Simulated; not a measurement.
# NaF6Li, PBE: a self-consistent calculation at fixed positions

Program: an electronic-structure code (development build), plane waves with its own PAW datasets. The cell is a known structure type with other elements put in, then strained and with its atoms displaced. It was generated, and needn't be a real material.

## Input

Lengths are in Å, energies in eV and positions fractional. Keys for the starting density, mixing and convergence are left out.

```yaml
crystal:
  lattice:
    - [-0.025344, 3.634216, 3.629401]
    - [3.618724, -0.009123, 3.61318]
    - [3.613179, 3.61245, -0.003579]
  atoms:
    - { symbol: Na, position: [0.50641, 0.503309, 0.491839] }
    - { symbol: F, position: [0.796267, 0.207674, 0.203535] }
    - { symbol: F, position: [0.20985, 0.802323, 0.201313] }
    - { symbol: F, position: [0.204775, 0.795093, 0.797923] }
    - { symbol: F, position: [0.793279, 0.212719, 0.801897] }
    - { symbol: F, position: [0.204652, 0.19657, 0.79536] }
    - { symbol: F, position: [0.802465, 0.799547, 0.202741] }
    - { symbol: Li, position: [0.990482, 0.008326, 0.006976] }
kpoints:
  mp_grid: { grid: [4, 4, 4], shift: [0.0, 0.0, 0.0] }
magnetization:
  spin_polarized: false
scf:
  occupations: { method: fermi_dirac }
  lower_state_search: "off"
hamiltonian:
  pseudopotentials: { kind: paw }
  xc: pbe
basis:
  ecutwfc: 420
```

## Result

- Free energy: -6526.7265 eV per cell, -815.8408 eV per atom (its zero depends on the PAW datasets)
- Energy extrapolated to zero smearing: -6526.5307 eV per cell
- Valence electrons: 54
- k-points at the start of the run: 36
- Spin: not polarised

Electrons near each atom are the smooth valence density's integral over a sphere (radii in Å: Na 1.40, F 0.96, Li 1.40). The spheres may overlap, only waves up to 11 Å⁻¹ are summed, and the values aren't ionic charges.

| Atom | Electrons |
|---|---|
| Na 1 | 8.74 |
| F 2 | 6.56 |
| F 3 | 6.53 |
| F 4 | 6.52 |
| F 5 | 6.55 |
| F 6 | 6.54 |
| F 7 | 6.56 |
| Li 8 | 16.17 |

Long-wave Fourier components of the smooth valence density, as its integral over the cell times exp(-iG·r), in electrons:

| h k l | d, Å | Re | Im |
|---|---|---|---|
| 1 0 0 | 4.212 | 5.13 | 0.34 |
| 0 1 0 | 4.187 | 5.38 | -0.10 |
| 0 0 1 | 4.178 | 5.67 | -0.54 |
| 1 1 1 | 4.173 | 5.84 | -0.32 |
| 0 1 1 | 3.628 | 22.8 | -0.32 |
| 1 0 1 | 3.628 | 22.9 | 0.02 |
| 1 1 0 | 3.623 | 23.2 | -1.13 |
| 1 -1 0 | 2.576 | 1.25 | -0.60 |
| 1 0 -1 | 2.571 | 1.60 | -0.15 |
| 2 1 1 | 2.568 | 1.80 | 0.39 |
| 0 1 -1 | 2.559 | 1.78 | -0.25 |
| 1 2 1 | 2.557 | 1.79 | -1.32 |
| 1 1 2 | 2.555 | 1.69 | 0.91 |
| 1 -1 -1 | 2.197 | -6.23 | 0.61 |

This state isn't known to be the ground state.
